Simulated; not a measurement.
# MnO6Pt, r2SCAN +U: a self-consistent calculation at fixed positions

Program: an electronic-structure code (development build), plane waves with its own PAW datasets. The cell is a known structure type with other elements put in, at an estimated volume. It was generated, and needn't be a real material.

## Input

Lengths are in Å, energies in eV and positions fractional. Keys for the starting density, mixing and convergence are left out.

```yaml
crystal:
  lattice:
    - [4.68567174, 0.0, 0.0]
    - [-2.34283587, 4.05791526, 0.0]
    - [-2.34283587, 1.35263875, 4.33400876]
  atoms:
    - { symbol: Mn, position: [0.5, 0.5, 0.5] }
    - { symbol: O, position: [0.242, 0.118, 0.751] }
    - { symbol: O, position: [0.882, 0.373, 0.751] }
    - { symbol: O, position: [0.627, 0.758, 0.751] }
    - { symbol: O, position: [0.758, 0.882, 0.249] }
    - { symbol: O, position: [0.118, 0.627, 0.249] }
    - { symbol: O, position: [0.373, 0.242, 0.249] }
    - { symbol: Pt, position: [0.0, 0.0, 0.0] }
kpoints:
  mp_grid: { grid: [5, 5, 4], shift: [0.0, 0.0, 0.0] }
magnetization:
  spin_polarized: true
scf:
  occupations: { method: fermi_dirac }
hamiltonian:
  pseudopotentials: { kind: paw }
  xc: r2scan
  hubbard:
    projectors: all-electron-ortho-atomic
    sites: [{ species: Mn, l: d, u_eff: 5.1 }]
basis:
  ecutwfc: 500
```

## Result

- Free energy: -19836.5125 eV per cell, -2479.5641 eV per atom (its zero depends on the PAW datasets)
- Energy extrapolated to zero smearing: -19836.4453 eV per cell
- Valence electrons: 69
- k-points at the start of the run: 51
- Spin: collinear
- Total spin moment of the cell: about 2.1 μB

Electrons near each atom are the smooth valence density's integral over a sphere (radii in Å: Mn 1.40, O 0.95, Pt 1.40). The spheres may overlap, only waves up to 11 Å⁻¹ are summed, and the values aren't ionic charges. The spin moments are the program's own, from other spheres that don't overlap.

| Atom | Electrons | Spin moment, μB |
|---|---|---|
| Mn 1 | 16.02 | 2.83 |
| O 2 | 5.75 | -0.14 |
| O 3 | 5.75 | -0.15 |
| O 4 | 5.75 | -0.15 |
| O 5 | 5.75 | -0.14 |
| O 6 | 5.75 | -0.15 |
| O 7 | 5.75 | -0.15 |
| Pt 8 | 19.15 | -0.16 |

Eigenvalues of the Hubbard occupation matrices (spin up; spin down):

- Mn 1 3d: 0.56 0.56 0.98 0.98 0.98; 0.09 0.09 0.11 0.27 0.27

Long-wave Fourier components of the smooth valence density, as its integral over the cell times exp(-iG·r), in electrons:

| h k l | d, Å | Re | Im |
|---|---|---|---|
| 0 0 1 | 4.334 | 1.59 | 0.00 |
| 1 0 0 | 3.874 | 1.98 | 0.00 |
| 1 -1 -1 | 3.874 | 1.98 | 0.00 |
| 0 1 0 | 3.874 | 1.98 | 0.00 |
| 0 1 1 | 3.442 | 26.1 | 0.00 |
| 1 0 -1 | 3.442 | 26.1 | 0.00 |
| 1 -1 0 | 3.442 | 26.1 | 0.00 |
| 0 1 -1 | 2.537 | 14.9 | 0.00 |
| 1 0 1 | 2.537 | 14.9 | 0.00 |
| 1 -1 -2 | 2.537 | 14.9 | 0.00 |
| 1 1 0 | 2.343 | 6.29 | 0.00 |
| 2 -1 -1 | 2.343 | 6.29 | 0.00 |
| 1 -2 -1 | 2.343 | 6.29 | 0.00 |
| 0 1 2 | 2.189 | -1.33 | 0.00 |

This state isn't known to be the ground state.
